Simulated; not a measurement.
# Sr2H2As2, a composed functional: a self-consistent calculation at fixed positions

Program: an electronic-structure code (development build), plane waves with its own PAW datasets. The cell is a known structure type with other elements put in, at an estimated volume. It was generated, and needn't be a real material.

## Input

Lengths are in Å, energies in eV and positions fractional. Keys for the starting density, mixing and convergence are left out.

```yaml
crystal:
  lattice:
    - [3.940342, 0.0, 0.0]
    - [0.0, 3.940342, 0.0]
    - [0.0, 0.0, 7.617454]
  atoms:
    - { symbol: Sr, position: [0.0, 0.5, 0.2] }
    - { symbol: Sr, position: [0.5, 0.0, 0.8] }
    - { symbol: H, position: [0.0, 0.0, 0.0] }
    - { symbol: H, position: [0.5, 0.5, 0.0] }
    - { symbol: As, position: [0.0, 0.5, 0.7] }
    - { symbol: As, position: [0.5, 0.0, 0.3] }
kpoints:
  mp_grid: { grid: [3, 3, 2], shift: [0, 0, 0] }
magnetization:
  spin_polarized: false
scf:
  occupations: { method: fermi_dirac }
hamiltonian:
  pseudopotentials: { kind: paw }
  xc:
    exchange: pbe
    correlation: pbe
    exx: { coeff: 0.499, omega: 0.172 }
basis:
  ecutwfc: 420
```

## Result

The hybrid ran on the mesh above. Its free energy and density were then corrected to a 5×5×3 mesh, by adding the change that a PBE run showed between the two meshes.

- Free energy: -16846.4919 eV per cell, -2807.7487 eV per atom (its zero depends on the PAW datasets)
- Valence electrons: 52
- k-points at the start of the run: 6
- Spin: not polarised

Electrons near each atom are the smooth valence density's integral over a sphere (radii in Å: Sr 1.40, H 0.66, As 1.40). The spheres may overlap, only waves up to 11 Å⁻¹ are summed, and the values aren't ionic charges.

| Atom | Electrons |
|---|---|
| Sr 1 | 8.19 |
| Sr 2 | 8.19 |
| H 3 | 0.61 |
| H 4 | 0.61 |
| As 5 | 13.86 |
| As 6 | 13.86 |

Long-wave Fourier components of the smooth valence density, as its integral over the cell times exp(-iG·r), in electrons:

| h k l | d, Å | Re | Im |
|---|---|---|---|
| 0 0 1 | 7.617 | -1.33 | 0.00 |
| 0 0 2 | 3.809 | -26.9 | 0.00 |
| 0 1 1 | 3.500 | 0.00 | -10.4 |
| 0 1 -1 | 3.500 | 0.00 | 10.4 |
| 1 0 1 | 3.500 | 0.00 | 10.4 |
| 1 0 -1 | 3.500 | 0.00 | -10.4 |
| 1 1 0 | 2.786 | -25.5 | 0.00 |
| 1 -1 0 | 2.786 | -25.5 | 0.00 |
| 0 1 2 | 2.739 | 0.00 | 16.0 |
| 0 1 -2 | 2.739 | 0.00 | -16.0 |
| 1 0 2 | 2.739 | 0.00 | -16.0 |
| 1 0 -2 | 2.739 | 0.00 | 16.0 |
| 1 1 1 | 2.617 | 4.36 | 0.00 |
| 1 1 -1 | 2.617 | 4.36 | 0.00 |

This state isn't known to be the ground state.
